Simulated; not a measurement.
# Se4In2Zn, a composed functional: a self-consistent calculation at fixed positions

Program: an electronic-structure code (development build), plane waves with its own PAW datasets. The cell is strained, with displaced atoms. It was generated, and needn't be a real material.

## Input

Lengths are in Å, energies in eV and positions fractional. Keys for the starting density, mixing and convergence are left out.

```yaml
crystal:
  lattice:
    - [0.059583, 5.562289, 0.015386]
    - [5.61264, 0.059583, -0.080415]
    - [2.916513, 2.795553, -5.77681]
  atoms:
    - { symbol: Se, position: [0.352087, 0.350302, 0.801984] }
    - { symbol: Se, position: [0.621492, 0.063949, 0.242363] }
    - { symbol: Se, position: [0.9081, 0.937935, 0.727811] }
    - { symbol: Se, position: [0.10947, 0.602315, 0.318249] }
    - { symbol: In, position: [0.719539, 0.308094, 0.484266] }
    - { symbol: Zn, position: [0.033122, 0.948937, 0.031747] }
    - { symbol: In, position: [0.48045, 0.501338, 0.073499] }
kpoints:
  mp_grid: { grid: [4, 4, 3], shift: [0.0, 0.0, 0.0] }
magnetization:
  spin_polarized: false
scf:
  occupations: { method: methfessel_paxton, width: 0.1407 }
  lower_state_search: "off"
hamiltonian:
  pseudopotentials: { kind: paw }
  xc: { exchange: { pbe: 0.87, b88: 0.13 }, correlation: pbe }
basis:
  ecutwfc: 420
```

## Result

- Free energy: -36404.6001 eV per cell, -5200.6572 eV per atom (its zero depends on the PAW datasets)
- Energy extrapolated to zero smearing: -36404.6005 eV per cell
- Valence electrons: 102
- k-points at the start of the run: 26
- Spin: not polarised

Electrons near each atom are the smooth valence density's integral over a sphere (radii in Å: Se 1.40, In 1.40, Zn 1.40). The spheres may overlap, only waves up to 11 Å⁻¹ are summed, and the values aren't ionic charges.

| Atom | Electrons |
|---|---|
| Se 1 | 15.15 |
| Se 2 | 15.05 |
| Se 3 | 15.01 |
| Se 4 | 15.39 |
| In 5 | 11.70 |
| Zn 6 | 11.50 |
| In 7 | 11.58 |

Long-wave Fourier components of the smooth valence density, as the integral over the cell of the density times exp(-iG·r), in electrons:

| h k l | d, Å | Re | Im |
|---|---|---|---|
| 0 0 1 | 5.742 | 6.70 | -7.35 |
| 0 1 1 | 5.098 | 12.0 | 10.1 |
| 1 0 0 | 5.017 | 1.92 | 3.97 |
| 1 0 1 | 4.994 | -1.88 | -7.03 |
| 0 1 0 | 4.985 | 2.17 | -9.30 |
| 1 1 1 | 3.993 | 8.73 | 5.92 |
| 1 -1 0 | 3.908 | 9.92 | -1.20 |
| 1 1 2 | 3.303 | 13.4 | -49.7 |
| 1 -1 -1 | 3.267 | 26.1 | -38.5 |
| 1 1 0 | 3.254 | 20.5 | 42.7 |
| 0 1 2 | 3.205 | -5.23 | -13.7 |
| 1 -1 1 | 3.195 | 29.0 | 38.8 |
| 1 0 -1 | 3.162 | -8.35 | -15.6 |
| 1 0 2 | 3.145 | 10.5 | 6.76 |

This state isn't known to be the ground state.
